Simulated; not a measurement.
# TiP, r2SCAN: a self-consistent calculation at fixed positions

Program: an electronic-structure code (development build), plane waves with its own PAW datasets. The cell is a known structure type with other elements put in, at an estimated volume. It was generated, and needn't be a real material.

## Input

Lengths are in Å, energies in eV and positions fractional. Keys for the starting density, mixing and convergence are left out.

```yaml
crystal:
  lattice:
    - [0.0, 2.69678195, 2.69678195]
    - [2.69678195, 0.0, 2.69678195]
    - [2.69678195, 2.69678195, 0.0]
  atoms:
    - { symbol: Ti, position: [0.0, 0.0, 0.0], spin: 1.0 }
    - { symbol: P, position: [0.25, 0.25, 0.25] }
kpoints:
  mp_grid: { grid: [6, 6, 6], shift: [0.0, 0.0, 0.0] }
magnetization:
  spin_polarized: true
scf:
  occupations: { method: fermi_dirac, width: 0.0326 }
hamiltonian:
  pseudopotentials: { kind: paw }
  xc: r2scan
basis:
  ecutwfc: 500
```

## Result

- Free energy: -3264.7560 eV per cell, -1632.3780 eV per atom (its zero depends on the PAW datasets)
- Energy extrapolated to zero smearing: -3264.7528 eV per cell
- Valence electrons: 17
- k-points at the start of the run: 16
- Spin: collinear, with every site's spin moment under 0.01 μB

Electrons near each atom are the smooth valence density's integral over a sphere (radii in Å: Ti 1.40, P 1.39). The spheres may overlap, only waves up to 11 Å⁻¹ are summed, and the values aren't ionic charges.

| Atom | Electrons |
|---|---|
| Ti 1 | 11.10 |
| P 2 | 4.99 |

Long-wave Fourier components of the smooth valence density, as its integral over the cell times exp(-iG·r), in electrons:

| h k l | d, Å | Re | Im |
|---|---|---|---|
| 0 0 1 | 3.114 | 7.43 | -2.00 |
| 0 1 0 | 3.114 | 7.43 | -2.00 |
| 1 0 0 | 3.114 | 7.43 | -2.00 |
| 1 1 1 | 3.114 | 7.43 | 2.00 |
| 0 1 1 | 2.697 | 5.19 | 0.00 |
| 1 0 1 | 2.697 | 5.19 | 0.00 |
| 1 1 0 | 2.697 | 5.19 | 0.00 |
| 0 1 -1 | 1.907 | 4.75 | 0.00 |
| 1 0 -1 | 1.907 | 4.75 | 0.00 |
| 1 1 2 | 1.907 | 4.75 | 0.00 |
| 1 2 1 | 1.907 | 4.75 | 0.00 |
| 1 -1 0 | 1.907 | 4.75 | 0.00 |
| 2 1 1 | 1.907 | 4.75 | 0.00 |
| 0 1 2 | 1.626 | 3.49 | -0.18 |

This state isn't known to be the ground state.
